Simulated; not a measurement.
# O6W2Be4B2, BLYP: a self-consistent calculation at fixed positions

Program: an electronic-structure code (development build), plane waves with its own PAW datasets. The cell is disordered. It was generated, and needn't be a real material.

## Input

Lengths are in Å, energies in eV and positions fractional. Keys for the starting density, mixing and convergence are left out.

```yaml
crystal:
  lattice:
    - [5.284076, -1.539183, -0.584046]
    - [-0.003373, 5.331762, -0.519584]
    - [-0.133119, 0.864984, 5.511103]
  atoms:
    - { symbol: O, position: [0.27933, 0.807395, 0.476247] }
    - { symbol: O, position: [0.443194, 0.442693, 0.505106] }
    - { symbol: W, position: [0.865242, 0.293513, 0.204675] }
    - { symbol: W, position: [0.188276, 0.794589, 0.946753] }
    - { symbol: Be, position: [0.911275, 0.383048, 0.679386] }
    - { symbol: Be, position: [0.604328, 0.617827, 0.966716] }
    - { symbol: Be, position: [0.235994, 0.307175, 0.94562] }
    - { symbol: Be, position: [0.836019, 0.768841, 0.567488] }
    - { symbol: B, position: [0.551835, 0.818389, 0.289225] }
    - { symbol: B, position: [0.547221, 0.248297, 0.795863] }
    - { symbol: O, position: [0.642644, 0.050468, 0.563223] }
    - { symbol: O, position: [0.829443, 0.003647, 0.858321] }
    - { symbol: O, position: [0.886641, 0.833498, 0.214607] }
    - { symbol: O, position: [0.223103, 0.099603, 0.588153] }
kpoints:
  mp_grid: { grid: [4, 4, 4], shift: [0.0, 0.5, 0.5] }
magnetization:
  spin_polarized: false
scf:
  occupations: { method: fermi_dirac, width: 0.0384 }
  lower_state_search: "off"
hamiltonian:
  pseudopotentials: { kind: paw }
  xc: blyp
basis:
  ecutwfc: 420
```

## Result

- Free energy: -24893.5645 eV per cell, -1778.1118 eV per atom (its zero depends on the PAW datasets)
- Energy extrapolated to zero smearing: -24893.5436 eV per cell
- Valence electrons: 78
- k-points at the start of the run: 32
- Spin: not polarised

Electrons near each atom are the smooth valence density's integral over a sphere (radii in Å: O 0.95, W 1.40, Be 1.31, B 1.15). The spheres may overlap, only waves up to 11 Å⁻¹ are summed, and the values aren't ionic charges.

| Atom | Electrons |
|---|---|
| O 1 | 5.36 |
| O 2 | 5.37 |
| W 3 | 11.91 |
| W 4 | 11.99 |
| Be 5 | 1.84 |
| Be 6 | 1.78 |
| Be 7 | 1.78 |
| Be 8 | 1.81 |
| B 9 | 2.43 |
| B 10 | 2.48 |
| O 11 | 5.52 |
| O 12 | 5.52 |
| O 13 | 5.53 |
| O 14 | 5.42 |

Long-wave Fourier components of the smooth valence density, as its integral over the cell times exp(-iG·r), in electrons:

| h k l | d, Å | Re | Im |
|---|---|---|---|
| 0 0 1 | 5.498 | -1.18 | -1.42 |
| 1 0 0 | 5.264 | 6.15 | 0.48 |
| 0 1 0 | 5.162 | 13.0 | 2.71 |
| 1 -1 0 | 4.288 | -8.97 | -0.24 |
| 1 0 -1 | 4.150 | 4.47 | 9.84 |
| 0 1 1 | 3.789 | -1.06 | 12.5 |
| 0 1 -1 | 3.738 | 0.30 | -0.46 |
| 1 -1 -1 | 3.642 | -8.75 | -3.72 |
| 1 0 1 | 3.530 | 21.5 | -2.46 |
| 1 1 0 | 3.282 | 15.7 | 3.34 |
| 1 -1 1 | 3.170 | -0.93 | 2.57 |
| 1 1 -1 | 2.938 | 11.6 | 1.56 |
| 0 0 2 | 2.749 | 7.00 | -1.92 |
| 1 1 1 | 2.711 | -1.04 | 1.17 |

This state isn't known to be the ground state.
